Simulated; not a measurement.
# Nb2Pd4, PBE0: a self-consistent calculation at fixed positions

Program: an electronic-structure code (development build), plane waves with its own PAW datasets. The cell is a known structure type with other elements put in, at an estimated volume. It was generated, and needn't be a real material.

## Input

Lengths are in Å, energies in eV and positions fractional. Keys for the starting density, mixing and convergence are left out.

```yaml
crystal:
  lattice:
    - [0.0, 3.529414, 3.529414]
    - [3.529414, 0.0, 3.529414]
    - [3.529414, 3.529414, 0.0]
  atoms:
    - { symbol: Nb, position: [0.0, 0.0, 0.0] }
    - { symbol: Nb, position: [0.25, 0.25, 0.25] }
    - { symbol: Pd, position: [0.625, 0.625, 0.625] }
    - { symbol: Pd, position: [0.125, 0.625, 0.625] }
    - { symbol: Pd, position: [0.625, 0.625, 0.125] }
    - { symbol: Pd, position: [0.625, 0.125, 0.625] }
kpoints:
  mp_grid: { grid: [3, 3, 3], shift: [0, 0, 0] }
magnetization:
  spin_polarized: false
scf:
  occupations: { method: fermi_dirac }
hamiltonian:
  pseudopotentials: { kind: paw }
  xc: pbe0
basis:
  ecutwfc: 420
```

## Result

The hybrid ran on the mesh above. Its free energy and density were then corrected to a 5×5×5 mesh, by adding the change that a PBE run showed between the two meshes.

- Free energy: -37005.6995 eV per cell, -6167.6166 eV per atom (its zero depends on the PAW datasets)
- Valence electrons: 98
- k-points at the start of the run: 4
- Spin: not polarised

Electrons near each atom are the smooth valence density's integral over a sphere (radii in Å: Nb 1.40, Pd 1.40). The spheres may overlap, only waves up to 11 Å⁻¹ are summed, and the values aren't ionic charges.

| Atom | Electrons |
|---|---|
| Nb 1 | 11.20 |
| Nb 2 | 11.20 |
| Pd 3 | 17.91 |
| Pd 4 | 17.91 |
| Pd 5 | 17.91 |
| Pd 6 | 17.91 |

Long-wave Fourier components of the smooth valence density, as its integral over the cell times exp(-iG·r), in electrons:

| h k l | d, Å | Re | Im |
|---|---|---|---|
| 0 0 1 | 4.075 | -11.0 | 11.0 |
| 0 1 0 | 4.075 | -11.0 | 11.0 |
| 1 0 0 | 4.075 | -11.0 | 11.0 |
| 1 1 1 | 4.075 | -11.0 | -11.0 |
| 1 2 1 | 2.496 | 10.5 | 0.00 |
| 2 1 1 | 2.496 | 10.5 | 0.00 |
| 0 1 -1 | 2.496 | 10.5 | 0.00 |
| 1 0 -1 | 2.496 | 10.5 | 0.00 |
| 1 1 2 | 2.496 | 10.5 | 0.00 |
| 1 -1 0 | 2.496 | 10.5 | 0.00 |
| 0 1 2 | 2.128 | 15.5 | 15.5 |
| 0 2 1 | 2.128 | 15.5 | 15.5 |
| 1 0 2 | 2.128 | 15.5 | 15.5 |
| 1 1 -1 | 2.128 | 15.5 | -15.5 |

This state isn't known to be the ground state.
